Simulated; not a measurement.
# Ru4Er6, PBE +U: a self-consistent calculation at fixed positions

Program: an electronic-structure code (development build), plane waves with its own PAW datasets. The cell matches entry 8103653 of the Crystallography Open Database, at 0.984 times its volume per atom.

## Input

Lengths are in Å, energies in eV and positions fractional. Keys for the starting density, mixing and convergence are left out.

```yaml
crystal:
  lattice:
    - [7.8330248, 0.0, 0.0]
    - [-3.9165124, 6.78359841, 0.0]
    - [0.0, 0.0, 3.91004704]
  atoms:
    - { symbol: Ru, position: [0.0, 0.0, 0.0], spin: 2.0 }
    - { symbol: Ru, position: [0.0, 0.0, 0.5], spin: -2.0 }
    - { symbol: Ru, position: [0.3333, 0.6667, 0.25], spin: 2.0 }
    - { symbol: Ru, position: [0.6666, 0.3333, 0.75], spin: -2.0 }
    - { symbol: Er, position: [0.3847, 0.0915, 0.25], spin: 3.0 }
    - { symbol: Er, position: [0.2932, 0.3847, 0.75], spin: -3.0 }
    - { symbol: Er, position: [0.9085, 0.2932, 0.25], spin: 3.0 }
    - { symbol: Er, position: [0.6153, 0.9085, 0.75], spin: -3.0 }
    - { symbol: Er, position: [0.7068, 0.6153, 0.25], spin: 3.0 }
    - { symbol: Er, position: [0.0915, 0.7068, 0.75], spin: -3.0 }
kpoints:
  mp_grid: { grid: [3, 3, 5], shift: [0.0, 0.0, 0.0] }
magnetization:
  spin_polarized: true
scf:
  occupations: { method: fermi_dirac, width: 0.02 }
hamiltonian:
  pseudopotentials: { kind: paw }
  xc: pbe
  hubbard:
    projectors: all-electron-ortho-atomic
    sites: [{ species: Er, l: f, u_eff: 3.48 }]
basis:
  ecutwfc: 420
```

## Result

- Free energy: -96032.4601 eV per cell, -9603.2460 eV per atom (its zero depends on the PAW datasets)
- Energy extrapolated to zero smearing: -96032.4542 eV per cell
- Valence electrons: 196
- k-points at the start of the run: 23
- Spin: collinear
- Total spin moment of the cell: about 0.0 μB

Electrons near each atom are the smooth valence density's integral over a sphere (radii in Å: Ru 1.40, Er 1.40). The spheres may overlap, only waves up to 11 Å⁻¹ are summed, and the values aren't ionic charges. The spin moments are the program's own, from other spheres that don't overlap.

| Atom | Electrons | Spin moment, μB |
|---|---|---|
| Ru 1 | 17.08 | 0.00 |
| Ru 2 | 17.08 | 0.00 |
| Ru 3 | 15.24 | -0.02 |
| Ru 4 | 15.24 | 0.02 |
| Er 5 | 20.02 | 2.92 |
| Er 6 | 20.02 | -2.92 |
| Er 7 | 20.02 | 2.92 |
| Er 8 | 20.02 | -2.92 |
| Er 9 | 20.02 | 2.91 |
| Er 10 | 20.02 | -2.91 |

Long-wave Fourier components of the smooth valence density, as its integral over the cell times exp(-iG·r), in electrons:

| h k l | d, Å | Re | Im |
|---|---|---|---|
| 1 0 0 | 6.784 | 7.28 | -0.01 |
| 1 -1 0 | 6.784 | 7.28 | 0.00 |
| 0 1 0 | 6.784 | 7.29 | 0.00 |
| 2 -1 0 | 3.917 | 9.69 | 0.02 |
| 1 1 0 | 3.917 | 9.69 | 0.00 |
| 1 -2 0 | 3.917 | 9.69 | 0.01 |
| 2 0 0 | 3.392 | 0.48 | -0.01 |
| 2 -2 0 | 3.392 | 0.48 | -0.01 |
| 0 2 0 | 3.392 | 0.47 | 0.00 |
| 1 0 1 | 3.388 | 7.53 | 0.00 |
| 1 0 -1 | 3.388 | -7.52 | 0.01 |
| 1 -1 1 | 3.388 | -7.52 | 0.01 |
| 1 -1 -1 | 3.388 | 7.53 | 0.00 |
| 0 1 1 | 3.388 | -7.52 | 0.00 |

This state isn't known to be the ground state. An open f shell has many self-consistent states, and a run often ends in a higher one.
